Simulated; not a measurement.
# Fe2LiAlF6, a composed functional: a self-consistent calculation at fixed positions

Program: an electronic-structure code (development build), plane waves with its own PAW datasets. The cell is a known structure type with other elements put in, at an estimated volume. It was generated, and needn't be a real material.

## Input

Lengths are in Å, energies in eV and positions fractional. Keys for the starting density, mixing and convergence are left out.

```yaml
crystal:
  lattice:
    - [0.0, 3.511497, 3.511497]
    - [3.511497, 0.0, 3.511497]
    - [3.511497, 3.511497, 0.0]
  atoms:
    - { symbol: Fe, position: [0.25, 0.25, 0.25] }
    - { symbol: Fe, position: [0.75, 0.75, 0.75] }
    - { symbol: Li, position: [0.5, 0.5, 0.5] }
    - { symbol: Al, position: [0.0, 0.0, 0.0] }
    - { symbol: F, position: [0.7689, 0.2311, 0.2311] }
    - { symbol: F, position: [0.2311, 0.7689, 0.2311] }
    - { symbol: F, position: [0.2311, 0.7689, 0.7689] }
    - { symbol: F, position: [0.7689, 0.2311, 0.7689] }
    - { symbol: F, position: [0.2311, 0.2311, 0.7689] }
    - { symbol: F, position: [0.7689, 0.7689, 0.2311] }
kpoints:
  mp_grid: { grid: [3, 3, 3], shift: [0, 0, 0] }
magnetization:
  spin_polarized: false
scf:
  occupations: { method: fermi_dirac }
hamiltonian:
  pseudopotentials: { kind: paw }
  xc:
    exchange: pbe
    correlation: pbe
    exx: [{ coeff: 0.264, omega: 0.649 }, { coeff: 0.05 }]
basis:
  ecutwfc: 420
```

## Result

The hybrid ran on the mesh above. Its free energy and density were then corrected to a 5×5×5 mesh, by adding the change that a PBE run showed between the two meshes.

- Free energy: -14542.7933 eV per cell, -1454.2793 eV per atom (its zero depends on the PAW datasets)
- Valence electrons: 80
- k-points at the start of the run: 4
- Spin: not polarised

Electrons near each atom are the smooth valence density's integral over a sphere (radii in Å: Fe 1.40, Li 1.40, Al 1.40, F 0.96). The spheres may overlap, only waves up to 11 Å⁻¹ are summed, and the values aren't ionic charges.

| Atom | Electrons |
|---|---|
| Fe 1 | 15.05 |
| Fe 2 | 15.05 |
| Li 3 | 4.60 |
| Al 4 | 9.40 |
| F 5 | 6.90 |
| F 6 | 6.90 |
| F 7 | 6.90 |
| F 8 | 6.90 |
| F 9 | 6.90 |
| F 10 | 6.90 |

Long-wave Fourier components of the smooth valence density, as its integral over the cell times exp(-iG·r), in electrons:

| h k l | d, Å | Re | Im |
|---|---|---|---|
| 0 0 1 | 4.055 | 3.33 | 0.00 |
| 0 1 0 | 4.055 | 3.33 | 0.00 |
| 1 0 0 | 4.055 | 3.33 | 0.00 |
| 1 1 1 | 4.055 | 3.33 | 0.00 |
| 0 1 1 | 3.511 | -9.88 | 0.00 |
| 1 0 1 | 3.511 | -9.88 | 0.00 |
| 1 1 0 | 3.511 | -9.88 | 0.00 |
| 0 1 -1 | 2.483 | 13.2 | 0.00 |
| 1 0 -1 | 2.483 | 13.2 | 0.00 |
| 1 1 2 | 2.483 | 13.2 | 0.00 |
| 1 2 1 | 2.483 | 13.2 | 0.00 |
| 1 -1 0 | 2.483 | 13.2 | 0.00 |
| 2 1 1 | 2.483 | 13.2 | 0.00 |
| 0 1 2 | 2.118 | -2.52 | 0.00 |

This state isn't known to be the ground state.
